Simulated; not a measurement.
# MnCo, PBE: a self-consistent calculation at fixed positions

Program: an electronic-structure code (development build), plane waves with its own PAW datasets. The cell is a known structure type with other elements put in, at an estimated volume. It was generated, and needn't be a real material.

## Input

Lengths are in Å, energies in eV and positions fractional. Keys for the starting density, mixing and convergence are left out.

```yaml
crystal:
  lattice:
    - [2.8983705, 0.0, 0.0]
    - [0.0, 2.8983705, 0.0]
    - [0.0, 0.0, 2.8983705]
  atoms:
    - { symbol: Mn, position: [0.0, 0.0, 0.0], spin: 3.54, spin_axis: [0.0, 0.0, 1.0] }
    - { symbol: Co, position: [0.5, 0.5, 0.5], spin: 2.36, spin_axis: [0.70461, 0.0, -0.70959] }
kpoints:
  mp_grid: { grid: [6, 6, 6], shift: [0.5, 0.5, 0.5] }
magnetization:
  noncollinear: true
  spin_orbit: false
scf:
  occupations: { method: fermi_dirac }
hamiltonian:
  pseudopotentials: { kind: paw }
  xc: pbe
basis:
  ecutwfc: 420
```

## Result

The moments were held by a constraint that the input above leaves out: spin_locking {"lock_directions": true}.

- Free energy: -9024.6759 eV per cell, -4512.3379 eV per atom (its zero depends on the PAW datasets)
- Energy extrapolated to zero smearing: -9024.6247 eV per cell
- Valence electrons: 32
- k-points at the start of the run: 10
- Spin: spinor wavefunctions
- Total spin moment of the cell: about (0.0, 0.0, 3.4) μB

Electrons near each atom are the smooth valence density's integral over a sphere (radii in Å: Mn 1.40, Co 1.39). The spheres may overlap, only waves up to 11 Å⁻¹ are summed, and the values aren't ionic charges. The spin moments are the program's own, under a smooth weight round each atom that overlaps its neighbours', so an atom can show some of a neighbour's spin and they needn't add up to the total.

| Atom | Electrons | Spin moment (x, y, z), μB |
|---|---|---|
| Mn 1 | 14.55 | 0.00, 0.00, 3.12 |
| Co 2 | 16.77 | 0.00, 0.00, 0.11 |

Long-wave Fourier components of the smooth valence density, as its integral over the cell times exp(-iG·r), in electrons:

| h k l | d, Å | Re | Im |
|---|---|---|---|
| 0 0 1 | 2.898 | -2.23 | 0.00 |
| 0 1 0 | 2.898 | -2.23 | 0.00 |
| 1 0 0 | 2.898 | -2.23 | 0.00 |
| 0 1 1 | 2.050 | 17.4 | 0.00 |
| 0 1 -1 | 2.050 | 17.4 | 0.00 |
| 1 0 1 | 2.050 | 17.4 | 0.00 |
| 1 0 -1 | 2.050 | 17.4 | 0.00 |
| 1 1 0 | 2.050 | 17.4 | 0.00 |
| 1 -1 0 | 2.050 | 17.4 | 0.00 |
| 1 1 1 | 1.673 | -1.91 | 0.00 |
| 1 1 -1 | 1.673 | -1.91 | 0.00 |
| 1 -1 1 | 1.673 | -1.91 | 0.00 |
| 1 -1 -1 | 1.673 | -1.91 | 0.00 |
| 0 0 2 | 1.449 | 11.7 | 0.00 |
